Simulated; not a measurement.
# CuO6TeK2, PBE +U: a self-consistent calculation at fixed positions

Program: an electronic-structure code (development build), plane waves with its own PAW datasets. The cell is a slab in vacuum. It was generated, and needn't be a real material.

## Input

Lengths are in Å, energies in eV and positions fractional. Keys for the starting density, mixing and convergence are left out.

```yaml
crystal:
  lattice:
    - [5.74661, 0.0, 0.0]
    - [-0.04975, -7.79201, 0.0]
    - [0.0, 0.0, 18.79557683]
  atoms:
    - { symbol: Cu, position: [0.102772, 0.874074, 0.46275062], spin: 1.0 }
    - { symbol: O, position: [0.318079, 0.905577, 0.54364769] }
    - { symbol: O, position: [0.122477, 0.641431, 0.46301521] }
    - { symbol: O, position: [0.328103, 0.381205, 0.53018828] }
    - { symbol: O, position: [0.100759, 0.133847, 0.45223406] }
    - { symbol: Te, position: [0.102303, 0.378259, 0.45883409] }
    - { symbol: O, position: [0.802424, 0.88845, 0.54776594] }
    - { symbol: O, position: [0.853263, 0.389899, 0.51895391] }
    - { symbol: K, position: [0.611134, 0.14342, 0.46383694] }
    - { symbol: K, position: [0.60825, 0.62133, 0.45406876] }
kpoints:
  mp_grid: { grid: [3, 3, 1], shift: [0.0, 0.0, 0.0] }
magnetization:
  spin_polarized: true
scf:
  occupations: { method: fermi_dirac, width: 0.0225 }
hamiltonian:
  pseudopotentials: { kind: paw }
  xc: pbe
  hubbard:
    sites: [{ species: Cu, l: d, u_eff: 4.62 }]
    projectors: all-electron-ortho-atomic
efield:
  axis: 3
  dipole_correction: true
basis:
  ecutwfc: 420
```

## Result

- Free energy: -20071.6918 eV per cell, -2007.1692 eV per atom (its zero depends on the PAW datasets)
- Energy extrapolated to zero smearing: -20071.6878 eV per cell
- Valence electrons: 89
- k-points at the start of the run: 5
- Spin: collinear
- Total spin moment of the cell: about 3.0 μB

Electrons near each atom are the smooth valence density's integral over a sphere (radii in Å: Cu 1.40, O 0.95, Te 1.40, K 1.40). The spheres may overlap, only waves up to 11 Å⁻¹ are summed, and the values aren't ionic charges. The spin moments are the program's own, from other spheres that don't overlap.

| Atom | Electrons | Spin moment, μB |
|---|---|---|
| Cu 1 | 18.81 | 0.37 |
| O 2 | 5.20 | 1.22 |
| O 3 | 5.61 | -0.02 |
| O 4 | 5.58 | -0.16 |
| O 5 | 5.66 | 0.01 |
| Te 6 | 15.02 | -0.01 |
| O 7 | 5.14 | 1.44 |
| O 8 | 5.66 | -0.06 |
| K 9 | 7.87 | 0.00 |
| K 10 | 7.85 | 0.00 |

Eigenvalues of the Hubbard occupation matrices (spin up; spin down):

- Cu 1 3d: 0.94 0.99 0.99 1.00 1.00; 0.66 0.95 0.98 0.99 0.99

Long-wave Fourier components of the smooth valence density, as its integral over the cell times exp(-iG·r), in electrons:

| h k l | d, Å | Re | Im |
|---|---|---|---|
| 0 0 1 | 18.796 | -85.3 | -10.5 |
| 0 0 2 | 9.398 | 74.7 | 19.5 |
| 0 1 0 | 7.792 | 2.08 | 1.51 |
| 0 1 1 | 7.198 | -2.28 | -0.29 |
| 0 1 -1 | 7.198 | -1.51 | -2.47 |
| 0 0 3 | 6.265 | -59.3 | -25.9 |
| 0 1 2 | 5.998 | 1.85 | -0.80 |
| 0 1 -2 | 5.998 | 0.85 | 2.77 |
| 1 0 0 | 5.747 | 22.2 | -16.8 |
| 1 0 1 | 5.495 | -25.2 | 10.5 |
| 1 0 -1 | 5.495 | -17.5 | 21.6 |
| 1 0 2 | 4.903 | 26.1 | -3.66 |
| 1 0 -2 | 4.903 | 11.7 | -24.7 |
| 0 1 3 | 4.883 | -0.63 | 1.49 |

This state isn't known to be the ground state.
